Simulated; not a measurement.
# SHI, CAM-B3LYP: a self-consistent calculation at fixed positions

Program: an electronic-structure code (development build), plane waves with its own PAW datasets. The system is an isolated atom, molecule or cluster in a periodic box.

## Input

Lengths are in Å, energies in eV and positions fractional. Keys for the starting density, mixing and convergence are left out.

```yaml
crystal:
  lattice:
    - [9.35637, 0.0, 0.0]
    - [0.0, 11.264742, 0.0]
    - [0.0, 0.0, 10.185953]
  atoms:
    - { symbol: S, position: [0.532465053, 0.611670676, 0.449537308] }
    - { symbol: H, position: [0.467534947, 0.609044513, 0.570542915] }
    - { symbol: I, position: [0.528722823, 0.388329324, 0.429457085] }
kpoints:
  mp_grid: { grid: [1, 1, 1], shift: [0, 0, 0] }
magnetization:
  spin_polarized: false
scf:
  occupations: { method: fixed }
hamiltonian:
  pseudopotentials: { kind: paw }
  xc: cam_b3lyp
basis:
  ecutwfc: 420
```

## Result

- Free energy: -8458.4406 eV per cell, -2819.4802 eV per atom (its zero depends on the PAW datasets)
- Valence electrons: 24
- k-points at the start of the run: 1
- Spin: not polarised

Electrons near each atom are the smooth valence density's integral over a sphere (radii in Å: S 1.32, H 0.66, I 1.40). The spheres may overlap, only waves up to 11 Å⁻¹ are summed, and the values aren't ionic charges.

| Atom | Electrons |
|---|---|
| S 1 | 5.29 |
| H 2 | 0.73 |
| I 3 | 14.99 |

Long-wave Fourier components of the smooth valence density, as its integral over the cell times exp(-iG·r), in electrons:

| h k l | d, Å | Re | Im |
|---|---|---|---|
| 0 1 0 | 11.265 | -17.5 | -6.27 |
| 0 0 1 | 10.186 | -20.7 | -8.29 |
| 1 0 0 | 9.356 | -21.9 | 3.80 |
| 0 1 1 | 7.555 | 11.7 | 11.3 |
| 0 1 -1 | 7.555 | 18.5 | -0.80 |
| 1 1 0 | 7.197 | 17.2 | 3.12 |
| 1 -1 0 | 7.197 | 14.8 | -8.68 |
| 1 0 1 | 6.891 | 20.4 | 4.29 |
| 1 0 -1 | 6.891 | 17.4 | -10.9 |
| 1 1 1 | 5.878 | -12.8 | -8.63 |
| 1 1 -1 | 5.878 | -16.9 | 3.51 |
| 1 -1 1 | 5.878 | -17.1 | 2.34 |
| 1 -1 -1 | 5.878 | -8.59 | 12.4 |
| 0 2 0 | 5.632 | 3.37 | 8.79 |

This state isn't known to be the ground state.
